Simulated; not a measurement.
# Tb4Mn4Tl4, PBE: a self-consistent calculation at fixed positions

Program: an electronic-structure code (development build), plane waves with its own PAW datasets. The cell is a known structure type with other elements put in, then strained and with its atoms displaced. It was generated, and needn't be a real material.

## Input

Lengths are in Å, energies in eV and positions fractional. Keys for the starting density, mixing and convergence are left out.

```yaml
crystal:
  lattice:
    - [7.816169, -0.047617, 0.049687]
    - [-0.027827, 4.398637, -0.015742]
    - [0.056666, -0.030722, 8.797184]
  atoms:
    - { symbol: Tb, position: [0.017748, 0.276516, 0.691068] }
    - { symbol: Tb, position: [0.502294, 0.761748, 0.192291] }
    - { symbol: Tb, position: [0.560269, 0.208501, 0.825251] }
    - { symbol: Tb, position: [0.988644, 0.742603, 0.339259] }
    - { symbol: Mn, position: [0.139235, 0.261763, 0.077438] }
    - { symbol: Mn, position: [0.31484, 0.749002, 0.555764] }
    - { symbol: Mn, position: [0.650322, 0.218868, 0.471855] }
    - { symbol: Mn, position: [0.803737, 0.750829, 0.934663] }
    - { symbol: Tl, position: [0.279965, 0.264083, 0.373328] }
    - { symbol: Tl, position: [0.228972, 0.735026, 0.886718] }
    - { symbol: Tl, position: [0.773996, 0.227253, 0.150796] }
    - { symbol: Tl, position: [0.699934, 0.764107, 0.616913] }
kpoints:
  mp_grid: { grid: [3, 4, 2], shift: [0.0, 0.5, 0.0] }
magnetization:
  spin_polarized: false
scf:
  occupations: { method: fermi_dirac, width: 0.0628 }
  lower_state_search: "off"
hamiltonian:
  pseudopotentials: { kind: paw }
  xc: pbe
basis:
  ecutwfc: 420
```

## Result

- Free energy: -101118.3724 eV per cell, -8426.5310 eV per atom (its zero depends on the PAW datasets)
- Energy extrapolated to zero smearing: -101117.3774 eV per cell
- Valence electrons: 188
- k-points at the start of the run: 12
- Spin: not polarised

Electrons near each atom are the smooth valence density's integral over a sphere (radii in Å: Tb 1.40, Mn 1.40, Tl 1.40). The spheres may overlap, only waves up to 11 Å⁻¹ are summed, and the values aren't ionic charges.

| Atom | Electrons |
|---|---|
| Tb 1 | 16.77 |
| Tb 2 | 16.81 |
| Tb 3 | 16.85 |
| Tb 4 | 16.80 |
| Mn 5 | 14.05 |
| Mn 6 | 14.10 |
| Mn 7 | 14.27 |
| Mn 8 | 14.09 |
| Tl 9 | 11.48 |
| Tl 10 | 11.37 |
| Tl 11 | 11.45 |
| Tl 12 | 11.58 |

Long-wave Fourier components of the smooth valence density, as its integral over the cell times exp(-iG·r), in electrons:

| h k l | d, Å | Re | Im |
|---|---|---|---|
| 0 0 1 | 8.796 | -4.44 | -0.30 |
| 1 0 0 | 7.815 | -1.58 | 6.56 |
| 1 0 1 | 5.880 | -1.67 | 3.38 |
| 1 0 -1 | 5.806 | 8.42 | 5.04 |
| 0 1 0 | 4.398 | 3.73 | 0.97 |
| 0 0 2 | 4.398 | -0.69 | 1.01 |
| 0 1 -1 | 3.945 | -7.44 | -1.81 |
| 0 1 1 | 3.923 | 7.98 | -1.50 |
| 2 0 0 | 3.908 | -4.76 | -19.7 |
| 1 0 2 | 3.854 | -0.44 | -2.16 |
| 1 -1 0 | 3.853 | -11.8 | 11.7 |
| 1 1 0 | 3.813 | -6.39 | 3.87 |
| 1 0 -2 | 3.812 | -3.30 | -2.19 |
| 2 0 1 | 3.588 | 5.98 | -8.84 |

This state isn't known to be the ground state.
